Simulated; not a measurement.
# CaTe, r2SCAN: a self-consistent calculation at fixed positions

Program: an electronic-structure code (development build), plane waves with its own PAW datasets. The cell is a known structure type with other elements put in, at an estimated volume. It was generated, and needn't be a real material.

## Input

Lengths are in Å, energies in eV and positions fractional. Keys for the starting density, mixing and convergence are left out.

```yaml
crystal:
  lattice:
    - [0.0, 3.148792, 3.148792]
    - [3.148792, 0.0, 3.148792]
    - [3.148792, 3.148792, 0.0]
  atoms:
    - { symbol: Ca, position: [0.0, 0.0, 0.0] }
    - { symbol: Te, position: [0.25, 0.25, 0.25] }
kpoints:
  mp_grid: { grid: [5, 5, 5], shift: [0.0, 0.0, 0.0] }
magnetization:
  spin_polarized: false
scf:
  occupations: { method: tetrahedron }
  lower_state_search: "off"
hamiltonian:
  pseudopotentials: { kind: paw }
  xc: r2scan
basis:
  ecutwfc: 500
```

## Result

- Free energy: -8818.6295 eV per cell, -4409.3147 eV per atom (its zero depends on the PAW datasets)
- Valence electrons: 26
- k-points at the start of the run: 10
- Spin: not polarised

Electrons near each atom are the smooth valence density's integral over a sphere (radii in Å: Ca 1.40, Te 1.40). The spheres may overlap, only waves up to 11 Å⁻¹ are summed, and the values aren't ionic charges.

| Atom | Electrons |
|---|---|
| Ca 1 | 8.72 |
| Te 2 | 14.50 |

Long-wave Fourier components of the smooth valence density, as the integral over the cell of the density times exp(-iG·r), in electrons:

| h k l | d, Å | Re | Im |
|---|---|---|---|
| 0 0 1 | 3.636 | 6.45 | -11.1 |
| 0 1 0 | 3.636 | 6.45 | -11.1 |
| 1 0 0 | 3.636 | 6.45 | -11.1 |
| 1 1 1 | 3.636 | 6.45 | 11.1 |
| 0 1 1 | 3.149 | -3.98 | 0.00 |
| 1 0 1 | 3.149 | -3.98 | 0.00 |
| 1 1 0 | 3.149 | -3.98 | 0.00 |
| 0 1 -1 | 2.227 | 11.0 | 0.00 |
| 1 0 -1 | 2.227 | 11.0 | 0.00 |
| 1 1 2 | 2.227 | 11.0 | 0.00 |
| 1 2 1 | 2.227 | 11.0 | 0.00 |
| 1 -1 0 | 2.227 | 11.0 | 0.00 |
| 2 1 1 | 2.227 | 11.0 | 0.00 |
| 0 1 2 | 1.899 | 3.30 | 5.47 |

This state isn't known to be the ground state.
